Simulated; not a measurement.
# Ni2Cr4O8, PBE +U: a self-consistent calculation at fixed positions

Program: an electronic-structure code (development build), plane waves with its own PAW datasets. The cell is a known structure type with other elements put in, at an estimated volume. It was generated, and needn't be a real material.

## Input

Lengths are in Å, energies in eV and positions fractional. Keys for the starting density, mixing and convergence are left out.

```yaml
crystal:
  lattice:
    - [0.0, 4.14849483, 4.14849483]
    - [4.14849483, 0.0, 4.14849483]
    - [4.14849483, 4.14849483, 0.0]
  atoms:
    - { symbol: Ni, position: [0.125, 0.125, 0.125], spin: -2.0 }
    - { symbol: Ni, position: [0.875, 0.875, 0.875], spin: -2.0 }
    - { symbol: Cr, position: [0.5, 0.5, 0.5], spin: 3.0 }
    - { symbol: Cr, position: [0.0, 0.5, 0.5], spin: 3.0 }
    - { symbol: Cr, position: [0.5, 0.5, 0.0], spin: 3.0 }
    - { symbol: Cr, position: [0.5, 0.0, 0.5], spin: 3.0 }
    - { symbol: O, position: [0.2666, 0.2666, 0.2666] }
    - { symbol: O, position: [0.2998, 0.7334, 0.7334] }
    - { symbol: O, position: [0.2666, 0.2666, 0.7002] }
    - { symbol: O, position: [0.7334, 0.2998, 0.7334] }
    - { symbol: O, position: [0.7002, 0.2666, 0.2666] }
    - { symbol: O, position: [0.7334, 0.7334, 0.7334] }
    - { symbol: O, position: [0.2666, 0.7002, 0.2666] }
    - { symbol: O, position: [0.7334, 0.7334, 0.2998] }
kpoints:
  mp_grid: { grid: [4, 4, 4], shift: [0.0, 0.0, 0.0] }
magnetization:
  spin_polarized: true
scf:
  occupations: { method: cold, width: 0.0969 }
hamiltonian:
  pseudopotentials: { kind: paw }
  xc: pbe
  hubbard:
    projectors: all-electron-ortho-atomic
    sites: [{ species: Cr, l: d, u_eff: 4.97 }]
basis:
  ecutwfc: 420
```

## Result

- Free energy: -29720.0952 eV per cell, -2122.8639 eV per atom (its zero depends on the PAW datasets)
- Energy extrapolated to zero smearing: -29720.0994 eV per cell
- Valence electrons: 140
- k-points at the start of the run: 36 (the crystal's symmetry wasn't imposed)
- Spin: collinear
- Total spin moment of the cell: about 8.0 μB

Electrons near each atom are the smooth valence density's integral over a sphere (radii in Å: Ni 1.38, Cr 1.40, O 0.95). The spheres may overlap, only waves up to 11 Å⁻¹ are summed, and the values aren't ionic charges. The spin moments are the program's own, from other spheres that don't overlap.

| Atom | Electrons | Spin moment, μB |
|---|---|---|
| Ni 1 | 17.40 | -1.47 |
| Ni 2 | 17.40 | -1.47 |
| Cr 3 | 14.44 | 2.43 |
| Cr 4 | 14.44 | 2.43 |
| Cr 5 | 14.44 | 2.42 |
| Cr 6 | 14.44 | 2.42 |
| O 7 | 5.81 | -0.12 |
| O 8 | 5.81 | -0.12 |
| O 9 | 5.82 | -0.07 |
| O 10 | 5.82 | -0.07 |
| O 11 | 5.81 | -0.12 |
| O 12 | 5.81 | -0.12 |
| O 13 | 5.80 | -0.12 |
| O 14 | 5.80 | -0.12 |

Long-wave Fourier components of the smooth valence density, as its integral over the cell times exp(-iG·r), in electrons:

| h k l | d, Å | Re | Im |
|---|---|---|---|
| 0 0 1 | 4.790 | -7.56 | 0.00 |
| 0 1 0 | 4.790 | -7.56 | 0.00 |
| 1 0 0 | 4.790 | -7.51 | 0.00 |
| 1 1 1 | 4.790 | 7.51 | 0.00 |
| 0 1 1 | 4.149 | -0.03 | 0.00 |
| 0 1 -1 | 2.933 | 28.1 | 0.07 |
| 1 0 -1 | 2.933 | 28.2 | 0.04 |
| 1 1 2 | 2.933 | -28.2 | 0.04 |
| 1 2 1 | 2.933 | -28.2 | -0.04 |
| 1 -1 0 | 2.933 | 28.2 | -0.04 |
| 2 1 1 | 2.933 | -28.2 | 0.00 |
| 0 1 2 | 2.502 | -32.0 | 0.05 |
| 0 2 1 | 2.502 | -32.0 | -0.05 |
| 1 0 2 | 2.502 | -31.9 | 0.05 |

This state isn't known to be the ground state.
